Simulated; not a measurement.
# ThPd2Si2, a composed functional: a self-consistent calculation at fixed positions

Program: an electronic-structure code (development build), plane waves with its own PAW datasets. The cell is a known structure type with other elements put in, at an estimated volume. It was generated, and needn't be a real material.

## Input

Lengths are in Å, energies in eV and positions fractional. Keys for the starting density, mixing and convergence are left out.

```yaml
crystal:
  lattice:
    - [0.0, 4.214715, 0.0]
    - [4.214715, 0.0, 0.0]
    - [2.107358, 2.107358, -4.957565]
  atoms:
    - { symbol: Th, position: [0.0, 0.0, 0.0] }
    - { symbol: Pd, position: [0.75, 0.25, 0.5] }
    - { symbol: Pd, position: [0.25, 0.75, 0.5] }
    - { symbol: Si, position: [0.375, 0.375, 0.25] }
    - { symbol: Si, position: [0.625, 0.625, 0.75] }
kpoints:
  mp_grid: { grid: [3, 3, 3], shift: [0, 0, 0] }
magnetization:
  spin_polarized: false
scf:
  occupations: { method: gaussian, width: 0.0636 }
hamiltonian:
  pseudopotentials: { kind: paw }
  xc: { exchange: pbe, correlation: pbe, exx: { coeff: 0.3 } }
basis:
  ecutwfc: 420
```

## Result

The hybrid ran on the mesh above. Its free energy and density were then corrected to a 5×5×4 mesh, by adding the change that a PBE run showed between the two meshes.

- Free energy: -28460.9811 eV per cell, -5692.1962 eV per atom (its zero depends on the PAW datasets)
- Valence electrons: 56
- k-points at the start of the run: 6
- Spin: not polarised

Electrons near each atom are the smooth valence density's integral over a sphere (radii in Å: Th 1.40, Pd 1.40, Si 1.40). The spheres may overlap, only waves up to 11 Å⁻¹ are summed, and the values aren't ionic charges.

| Atom | Electrons |
|---|---|
| Th 1 | 8.41 |
| Pd 2 | 17.68 |
| Pd 3 | 17.68 |
| Si 4 | 3.68 |
| Si 5 | 3.68 |

Long-wave Fourier components of the smooth valence density, as its integral over the cell times exp(-iG·r), in electrons:

| h k l | d, Å | Re | Im |
|---|---|---|---|
| 0 0 1 | 4.958 | -22.8 | 0.00 |
| 0 1 0 | 3.879 | 3.08 | 0.00 |
| 0 1 1 | 3.879 | 3.08 | 0.00 |
| 1 0 0 | 3.879 | 3.08 | 0.00 |
| 1 0 1 | 3.879 | 3.08 | 0.00 |
| 1 1 1 | 2.980 | -17.6 | 0.00 |
| 1 -1 0 | 2.980 | -17.6 | 0.00 |
| 0 1 2 | 2.601 | 3.48 | 0.00 |
| 1 0 2 | 2.601 | 3.48 | 0.00 |
| 0 1 -1 | 2.601 | 3.48 | 0.00 |
| 1 0 -1 | 2.601 | 3.48 | 0.00 |
| 1 1 0 | 2.554 | 22.6 | 0.00 |
| 1 1 2 | 2.554 | 22.7 | 0.00 |
| 1 -1 1 | 2.554 | 22.7 | 0.00 |

This state isn't known to be the ground state.
